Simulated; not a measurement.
# Sr4Ti2O8, PBE +U: a self-consistent calculation at fixed positions

Program: an electronic-structure code (development build), plane waves with its own PAW datasets. The cell matches entry 1517788 of the Crystallography Open Database, at 0.967 times its volume per atom.

## Input

Lengths are in Å, energies in eV and positions fractional. Keys for the starting density, mixing and convergence are left out.

```yaml
crystal:
  lattice:
    - [0.0, 3.84123589, 0.0]
    - [1.92061794, -1.92061794, 6.23063493]
    - [-3.84123589, 0.0, 12.46126987]
  atoms:
    - { symbol: Sr, position: [0.1775, 0.355, 0.1775] }
    - { symbol: Sr, position: [0.6775, 0.355, 0.6775] }
    - { symbol: Sr, position: [0.3225, 0.645, 0.3225] }
    - { symbol: Sr, position: [0.8225, 0.645, 0.8225] }
    - { symbol: Ti, position: [0.0, 0.0, 0.0] }
    - { symbol: Ti, position: [0.5, 0.0, 0.5] }
    - { symbol: O, position: [0.0, 0.0, 0.5] }
    - { symbol: O, position: [0.5, 0.0, 0.0] }
    - { symbol: O, position: [0.25, 0.5, 0.75] }
    - { symbol: O, position: [0.75, 0.5, 0.25] }
    - { symbol: O, position: [0.076, 0.152, 0.076] }
    - { symbol: O, position: [0.576, 0.152, 0.576] }
    - { symbol: O, position: [0.424, 0.848, 0.424] }
    - { symbol: O, position: [0.924, 0.848, 0.924] }
kpoints:
  mp_grid: { grid: [5, 5, 3], shift: [0.0, 0.5, 0.0] }
magnetization:
  spin_polarized: false
scf:
  occupations: { method: fermi_dirac }
hamiltonian:
  pseudopotentials: { kind: paw }
  xc: pbe
  hubbard:
    projectors: all-electron-ortho-atomic
    sites: [{ species: Ti, l: d, u_eff: 2.98 }]
basis:
  ecutwfc: 420
```

## Result

- Free energy: -23732.6728 eV per cell, -1695.1909 eV per atom (its zero depends on the PAW datasets)
- Energy extrapolated to zero smearing: -23732.6728 eV per cell
- Valence electrons: 112
- k-points at the start of the run: 24
- Spin: not polarised

Electrons near each atom are the smooth valence density's integral over a sphere (radii in Å: Sr 1.40, Ti 1.40, O 0.95). The spheres may overlap, only waves up to 11 Å⁻¹ are summed, and the values aren't ionic charges.

| Atom | Electrons |
|---|---|
| Sr 1 | 8.12 |
| Sr 2 | 8.12 |
| Sr 3 | 8.12 |
| Sr 4 | 8.12 |
| Ti 5 | 12.48 |
| Ti 6 | 12.48 |
| O 7 | 5.82 |
| O 8 | 5.82 |
| O 9 | 5.82 |
| O 10 | 5.82 |
| O 11 | 5.71 |
| O 12 | 5.71 |
| O 13 | 5.71 |
| O 14 | 5.71 |

Eigenvalues of the Hubbard occupation matrices (for one spin):

- Ti 5 3d: 0.17 0.19 0.19 0.29 0.32
- Ti 6 3d: 0.17 0.19 0.19 0.29 0.32

Long-wave Fourier components of the smooth valence density, as its integral over the cell times exp(-iG·r), in electrons:

| h k l | d, Å | Re | Im |
|---|---|---|---|
| 0 1 2 | 6.231 | 27.9 | 0.00 |
| 1 0 1 | 3.671 | 14.0 | 0.00 |
| 1 -1 -1 | 3.671 | 14.0 | 0.00 |
| 0 0 2 | 3.671 | 14.0 | 0.00 |
| 0 1 0 | 3.671 | 14.0 | 0.00 |
| 0 2 4 | 3.115 | 1.49 | 0.00 |
| 0 1 4 | 2.820 | 12.5 | 0.00 |
| 1 1 3 | 2.820 | 12.5 | 0.00 |
| 1 -2 -3 | 2.820 | 12.5 | 0.00 |
| 0 2 2 | 2.820 | 12.5 | 0.00 |
| 1 0 -1 | 2.716 | 29.7 | 0.00 |
| 1 -1 1 | 2.716 | 29.7 | 0.00 |
| 1 0 3 | 2.490 | -12.6 | 0.00 |
| 1 -1 -3 | 2.490 | -12.6 | 0.00 |

This state isn't known to be the ground state.
